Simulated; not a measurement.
# Rb4O8Ir2Si2, BLYP: a self-consistent calculation at fixed positions

Program: an electronic-structure code (development build), plane waves with its own PAW datasets. The cell is a known structure type with other elements put in, at an estimated volume. It was generated, and needn't be a real material.

## Input

Lengths are in Å, energies in eV and positions fractional. Keys for the starting density, mixing and convergence are left out.

```yaml
crystal:
  lattice:
    - [5.75749727, 0.0, 0.0]
    - [2.87874864, -6.14446001, 0.0]
    - [0.0, 0.0, -8.06247343]
  atoms:
    - { symbol: Rb, position: [0.0739, 0.8522, 0.7698] }
    - { symbol: Rb, position: [0.9261, 0.1478, 0.2698] }
    - { symbol: Rb, position: [0.5915, 0.817, 0.4201] }
    - { symbol: Rb, position: [0.4085, 0.183, 0.9201] }
    - { symbol: O, position: [0.646, 0.708, 0.79] }
    - { symbol: O, position: [0.354, 0.292, 0.29] }
    - { symbol: Ir, position: [0.7935, 0.413, 0.6921] }
    - { symbol: Ir, position: [0.2065, 0.587, 0.1921] }
    - { symbol: Si, position: [0.6977, 0.6046, 0.9795] }
    - { symbol: Si, position: [0.3023, 0.3954, 0.4795] }
    - { symbol: O, position: [0.4335, 0.683, 0.08] }
    - { symbol: O, position: [0.5665, 0.317, 0.58] }
    - { symbol: O, position: [0.8835, 0.683, 0.08] }
    - { symbol: O, position: [0.1165, 0.317, 0.58] }
    - { symbol: O, position: [0.827, 0.346, 0.942] }
    - { symbol: O, position: [0.173, 0.654, 0.442] }
kpoints:
  mp_grid: { grid: [4, 3, 3], shift: [0.0, 0.0, 0.0] }
magnetization:
  spin_polarized: false
scf:
  occupations: { method: fermi_dirac, width: 0.0136 }
  lower_state_search: "off"
hamiltonian:
  pseudopotentials: { kind: paw }
  xc: blyp
basis:
  ecutwfc: 420
```

## Result

- Free energy: -42874.6781 eV per cell, -2679.6674 eV per atom (its zero depends on the PAW datasets)
- Energy extrapolated to zero smearing: -42874.6711 eV per cell
- Valence electrons: 126
- k-points at the start of the run: 14
- Spin: not polarised

Electrons near each atom are the smooth valence density's integral over a sphere (radii in Å: Rb 1.40, O 0.95, Ir 1.40, Si 1.40). The spheres may overlap, only waves up to 11 Å⁻¹ are summed, and the values aren't ionic charges.

| Atom | Electrons |
|---|---|
| Rb 1 | 7.47 |
| Rb 2 | 7.47 |
| Rb 3 | 7.47 |
| Rb 4 | 7.47 |
| O 5 | 5.83 |
| O 6 | 5.83 |
| Ir 7 | 16.49 |
| Ir 8 | 16.49 |
| Si 9 | 7.59 |
| Si 10 | 7.59 |
| O 11 | 5.89 |
| O 12 | 5.89 |
| O 13 | 5.89 |
| O 14 | 5.89 |
| O 15 | 5.84 |
| O 16 | 5.84 |

Long-wave Fourier components of the smooth valence density, as its integral over the cell times exp(-iG·r), in electrons:

| h k l | d, Å | Re | Im |
|---|---|---|---|
| 0 1 0 | 6.144 | -33.9 | 0.00 |
| 1 0 0 | 5.214 | 3.18 | 0.00 |
| 1 1 0 | 5.214 | 3.18 | 0.00 |
| 0 1 1 | 4.887 | 11.0 | 10.5 |
| 0 1 -1 | 4.887 | -11.0 | 10.5 |
| 1 0 1 | 4.378 | -25.6 | 1.88 |
| 1 0 -1 | 4.378 | 25.6 | 1.88 |
| 1 1 1 | 4.378 | 25.6 | -1.88 |
| 1 1 -1 | 4.378 | -25.6 | -1.88 |
| 0 0 2 | 4.031 | -9.98 | -9.08 |
| 0 1 2 | 3.371 | 2.16 | 18.7 |
| 0 1 -2 | 3.371 | 2.16 | -18.7 |
| 1 -1 0 | 3.338 | -8.36 | 0.00 |
| 1 2 0 | 3.338 | -8.36 | 0.00 |

This state isn't known to be the ground state.
